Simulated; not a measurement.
# HgCd4P3, PBE with spin-orbit coupling: a self-consistent calculation at fixed positions

Program: an electronic-structure code (development build), plane waves with its own PAW datasets. The cell is a known structure type with other elements put in, at an estimated volume. It was generated, and needn't be a real material.

## Input

Lengths are in Å, energies in eV and positions fractional. Keys for the starting density, mixing and convergence are left out.

```yaml
crystal:
  lattice:
    - [4.250504, 0.0, 0.0]
    - [0.0, 4.250504, 0.0]
    - [0.0, 0.0, 10.543278]
  atoms:
    - { symbol: Hg, position: [0.0, 0.0, 0.5] }
    - { symbol: Cd, position: [0.0, 0.5, 0.15773] }
    - { symbol: Cd, position: [0.5, 0.0, 0.15773] }
    - { symbol: Cd, position: [0.0, 0.5, 0.84227] }
    - { symbol: Cd, position: [0.5, 0.0, 0.84227] }
    - { symbol: P, position: [0.5, 0.5, 0.28642] }
    - { symbol: P, position: [0.5, 0.5, 0.71358] }
    - { symbol: P, position: [0.0, 0.0, 0.0] }
kpoints:
  mp_grid: { grid: [4, 4, 2], shift: [0.0, 0.0, 0.5] }
magnetization:
  noncollinear: true
  spin_orbit: true
scf:
  occupations: { method: gaussian, width: 0.0201 }
hamiltonian:
  pseudopotentials: { kind: paw_fr }
  xc: pbe
basis:
  ecutwfc: 420
```

## Result

- Free energy: -49147.8863 eV per cell, -6143.4858 eV per atom (its zero depends on the PAW datasets)
- Energy extrapolated to zero smearing: -49147.8852 eV per cell
- Valence electrons: 115
- k-points at the start of the run: 6
- Spin: spinor wavefunctions, with every site's spin moment under 0.01 μB

Electrons near each atom are the smooth valence density's integral over a sphere (radii in Å: Hg 1.40, Cd 1.40, P 1.39). The spheres may overlap, only waves up to 11 Å⁻¹ are summed, and the values aren't ionic charges.

| Atom | Electrons |
|---|---|
| Hg 1 | 18.45 |
| Cd 2 | 18.91 |
| Cd 3 | 18.91 |
| Cd 4 | 18.91 |
| Cd 5 | 18.91 |
| P 6 | 4.46 |
| P 7 | 4.46 |
| P 8 | 4.59 |

Long-wave Fourier components of the smooth valence density, as its integral over the cell times exp(-iG·r), in electrons:

| h k l | d, Å | Re | Im |
|---|---|---|---|
| 0 0 1 | 10.543 | 25.4 | 0.00 |
| 0 0 2 | 5.272 | -13.5 | 0.00 |
| 0 1 0 | 4.250 | 12.5 | 0.00 |
| 1 0 0 | 4.250 | 12.5 | 0.00 |
| 0 1 1 | 3.942 | -11.0 | 0.00 |
| 0 1 -1 | 3.942 | -11.0 | 0.00 |
| 1 0 1 | 3.942 | -11.0 | 0.00 |
| 1 0 -1 | 3.942 | -11.0 | 0.00 |
| 0 0 3 | 3.514 | -67.0 | 0.00 |
| 0 1 2 | 3.309 | 19.6 | 0.00 |
| 0 1 -2 | 3.309 | 19.6 | 0.00 |
| 1 0 2 | 3.309 | 19.6 | 0.00 |
| 1 0 -2 | 3.309 | 19.6 | 0.00 |
| 1 1 0 | 3.006 | -35.8 | 0.00 |

This state isn't known to be the ground state.
